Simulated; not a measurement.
# Ge2ThRu2, a composed functional: a self-consistent calculation at fixed positions

Program: an electronic-structure code (development build), plane waves with its own PAW datasets. The cell is strained, with displaced atoms. It was generated, and needn't be a real material.

## Input

Lengths are in Å, energies in eV and positions fractional. Keys for the starting density, mixing and convergence are left out.

```yaml
crystal:
  lattice:
    - [0.088052, 4.211324, 0.153166]
    - [4.186566, 0.088052, 0.090986]
    - [2.031236, 1.971125, -5.023054]
  atoms:
    - { symbol: Ge, position: [0.373556, 0.356812, 0.252774] }
    - { symbol: Ge, position: [0.620418, 0.630723, 0.750531] }
    - { symbol: Th, position: [0.00858, 0.002805, 0.010153] }
    - { symbol: Ru, position: [0.753136, 0.253038, 0.489774] }
    - { symbol: Ru, position: [0.252322, 0.745632, 0.510069] }
kpoints:
  mp_grid: { grid: [3, 3, 2], shift: [0, 0, 0] }
magnetization:
  spin_polarized: false
scf:
  occupations: { method: fermi_dirac }
hamiltonian:
  pseudopotentials: { kind: paw }
  xc:
    exchange: pbe
    correlation: pbe
    exx: [{ coeff: 0.364, omega: 0.78 }, { coeff: 0.057 }]
basis:
  ecutwfc: 420
```

## Result

The hybrid ran on the mesh above. Its free energy and density were then corrected to a 5×5×4 mesh, by adding the change that a PBE run showed between the two meshes.

- Free energy: -33594.4464 eV per cell, -6718.8893 eV per atom (its zero depends on the PAW datasets)
- Valence electrons: 72
- k-points at the start of the run: 10
- Spin: not polarised

Electrons near each atom are the smooth valence density's integral over a sphere (radii in Å: Ge 1.40, Th 1.40, Ru 1.40). The spheres may overlap, only waves up to 11 Å⁻¹ are summed, and the values aren't ionic charges.

| Atom | Electrons |
|---|---|
| Ge 1 | 13.53 |
| Ge 2 | 13.49 |
| Th 3 | 8.47 |
| Ru 4 | 15.43 |
| Ru 5 | 15.44 |

Long-wave Fourier components of the smooth valence density, as the integral over the cell of the density times exp(-iG·r), in electrons:

| h k l | d, Å | Re | Im |
|---|---|---|---|
| 0 0 1 | 5.132 | -19.1 | -0.52 |
| 1 0 0 | 3.986 | -9.79 | -0.63 |
| 0 1 0 | 3.928 | -9.05 | -0.68 |
| 0 1 1 | 3.819 | -11.8 | -0.95 |
| 1 0 1 | 3.796 | -8.10 | -0.82 |
| 1 1 1 | 3.024 | 3.57 | 0.66 |
| 1 -1 0 | 2.906 | 3.58 | -0.11 |
| 1 0 -1 | 2.748 | 14.8 | 0.43 |
| 0 1 -1 | 2.701 | 18.3 | 0.82 |
| 1 1 0 | 2.701 | 19.2 | -0.51 |
| 0 1 2 | 2.597 | 16.1 | -0.16 |
| 1 0 2 | 2.567 | 13.1 | -0.45 |
| 0 0 2 | 2.566 | 1.02 | 0.06 |
| 1 -1 -1 | 2.551 | 20.1 | -0.30 |

This state isn't known to be the ground state.
